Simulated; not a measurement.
# NH3, PBE0: a self-consistent calculation at fixed positions

Program: an electronic-structure code (development build), plane waves with its own PAW datasets. The system is an isolated atom, molecule or cluster in a periodic box.

## Input

Lengths are in Å, energies in eV and positions fractional. Keys for the starting density, mixing and convergence are left out.

```yaml
crystal:
  lattice:
    - [9.777252, 0.0, 0.0]
    - [0.0, 9.07733, 0.0]
    - [0.0, 0.0, 9.743781]
  atoms:
    - { symbol: "N", position: [0.502508122, 0.467828877, 0.481443417] }
    - { symbol: H, position: [0.423924494, 0.543388165, 0.506471287] }
    - { symbol: H, position: [0.576075506, 0.502305544, 0.425380709] }
    - { symbol: H, position: [0.570602022, 0.456611835, 0.574619291] }
kpoints:
  mp_grid: { grid: [1, 1, 1], shift: [0, 0, 0] }
magnetization:
  spin_polarized: false
scf:
  occupations: { method: fermi_dirac, width: 0.0268 }
hamiltonian:
  pseudopotentials: { kind: paw }
  xc: pbe0
basis:
  ecutwfc: 420
```

## Result

- Free energy: -432.1854 eV per cell, -108.0463 eV per atom (its zero depends on the PAW datasets)
- Valence electrons: 8
- k-points at the start of the run: 1
- Spin: not polarised

Electrons near each atom are the smooth valence density's integral over a sphere (radii in Å: N 1.02, H 0.66). The spheres may overlap, only waves up to 11 Å⁻¹ are summed, and the values aren't ionic charges.

| Atom | Electrons |
|---|---|
| N 1 | 5.36 |
| H 2 | 0.88 |
| H 3 | 1.09 |
| H 4 | 0.79 |

Long-wave Fourier components of the smooth valence density, as its integral over the cell times exp(-iG·r), in electrons:

| h k l | d, Å | Re | Im |
|---|---|---|---|
| 1 0 0 | 9.777 | -7.44 | 0.41 |
| 0 0 1 | 9.744 | -7.46 | -0.59 |
| 0 1 0 | 9.077 | -7.39 | -1.10 |
| 1 0 1 | 6.902 | 6.96 | 0.23 |
| 1 0 -1 | 6.902 | 6.93 | -0.89 |
| 1 1 0 | 6.652 | 7.01 | 0.66 |
| 1 -1 0 | 6.652 | 6.73 | -1.44 |
| 0 1 1 | 6.642 | 6.83 | 1.57 |
| 0 1 -1 | 6.642 | 6.96 | 0.47 |
| 1 1 1 | 5.494 | -6.51 | -1.15 |
| 1 1 -1 | 5.494 | -6.60 | -0.17 |
| 1 -1 1 | 5.494 | -6.38 | 0.73 |
| 1 -1 -1 | 5.494 | -6.22 | 1.86 |
| 2 0 0 | 4.889 | 5.99 | -0.68 |

This state isn't known to be the ground state.
